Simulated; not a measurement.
# Zn6P4, a composed functional: a self-consistent calculation at fixed positions

Program: an electronic-structure code (development build), plane waves with its own PAW datasets. The cell is disordered. It was generated, and needn't be a real material.

## Input

Lengths are in Å, energies in eV and positions fractional. Keys for the starting density, mixing and convergence are left out.

```yaml
crystal:
  lattice:
    - [5.453118, -1.187483, 1.492504]
    - [-1.434155, 5.823861, 0.435222]
    - [-0.147024, -1.085544, 6.775076]
  atoms:
    - { symbol: Zn, position: [0.18213, 0.078215, 0.30312] }
    - { symbol: Zn, position: [0.586415, 0.288153, 0.87833] }
    - { symbol: Zn, position: [0.90856, 0.735899, 0.642824] }
    - { symbol: Zn, position: [0.34694, 0.547034, 0.693006] }
    - { symbol: Zn, position: [0.564823, 0.819635, 0.012209] }
    - { symbol: Zn, position: [0.023544, 0.703512, 0.020451] }
    - { symbol: P, position: [0.15686, 0.530758, 0.323916] }
    - { symbol: P, position: [0.653426, 0.425813, 0.353877] }
    - { symbol: P, position: [0.01028, 0.234862, 0.020306] }
    - { symbol: P, position: [0.536706, 0.964598, 0.450711] }
kpoints:
  mp_grid: { grid: [4, 4, 3], shift: [0.0, 0.5, 0.5] }
magnetization:
  spin_polarized: false
scf:
  occupations: { method: cold, width: 0.0799 }
  lower_state_search: "off"
hamiltonian:
  pseudopotentials: { kind: paw }
  xc: { exchange: r2scan, correlation: pbe }
basis:
  ecutwfc: 500
```

## Result

- Free energy: -22980.5815 eV per cell, -2298.0582 eV per atom (its zero depends on the PAW datasets)
- Energy extrapolated to zero smearing: -22980.5838 eV per cell
- Valence electrons: 92
- k-points at the start of the run: 24
- Spin: not polarised

Electrons near each atom are the smooth valence density's integral over a sphere (radii in Å: Zn 1.40, P 1.39). The spheres may overlap, only waves up to 11 Å⁻¹ are summed, and the values aren't ionic charges.

| Atom | Electrons |
|---|---|
| Zn 1 | 10.93 |
| Zn 2 | 10.83 |
| Zn 3 | 10.89 |
| Zn 4 | 10.93 |
| Zn 5 | 10.91 |
| Zn 6 | 10.98 |
| P 7 | 4.15 |
| P 8 | 4.13 |
| P 9 | 4.12 |
| P 10 | 4.03 |

Long-wave Fourier components of the smooth valence density, as its integral over the cell times exp(-iG·r), in electrons:

| h k l | d, Å | Re | Im |
|---|---|---|---|
| 0 0 1 | 6.609 | 11.3 | 5.28 |
| 0 1 0 | 5.494 | -5.68 | 14.2 |
| 1 0 0 | 5.100 | -1.09 | -3.82 |
| 1 -1 0 | 4.824 | 3.96 | -10.4 |
| 1 0 1 | 4.665 | -12.4 | -1.46 |
| 1 -1 1 | 4.365 | -10.5 | 0.77 |
| 0 1 1 | 4.302 | -5.89 | -12.7 |
| 0 1 -1 | 4.152 | 7.90 | 18.1 |
| 1 0 -1 | 3.610 | 3.61 | 15.1 |
| 1 -1 -1 | 3.552 | -8.08 | 0.89 |
| 0 0 2 | 3.304 | 3.98 | 0.69 |
| 1 0 2 | 3.174 | -0.49 | 1.88 |
| 1 1 0 | 3.159 | -1.60 | 11.3 |
| 1 1 1 | 3.076 | -22.1 | 9.19 |

This state isn't known to be the ground state.
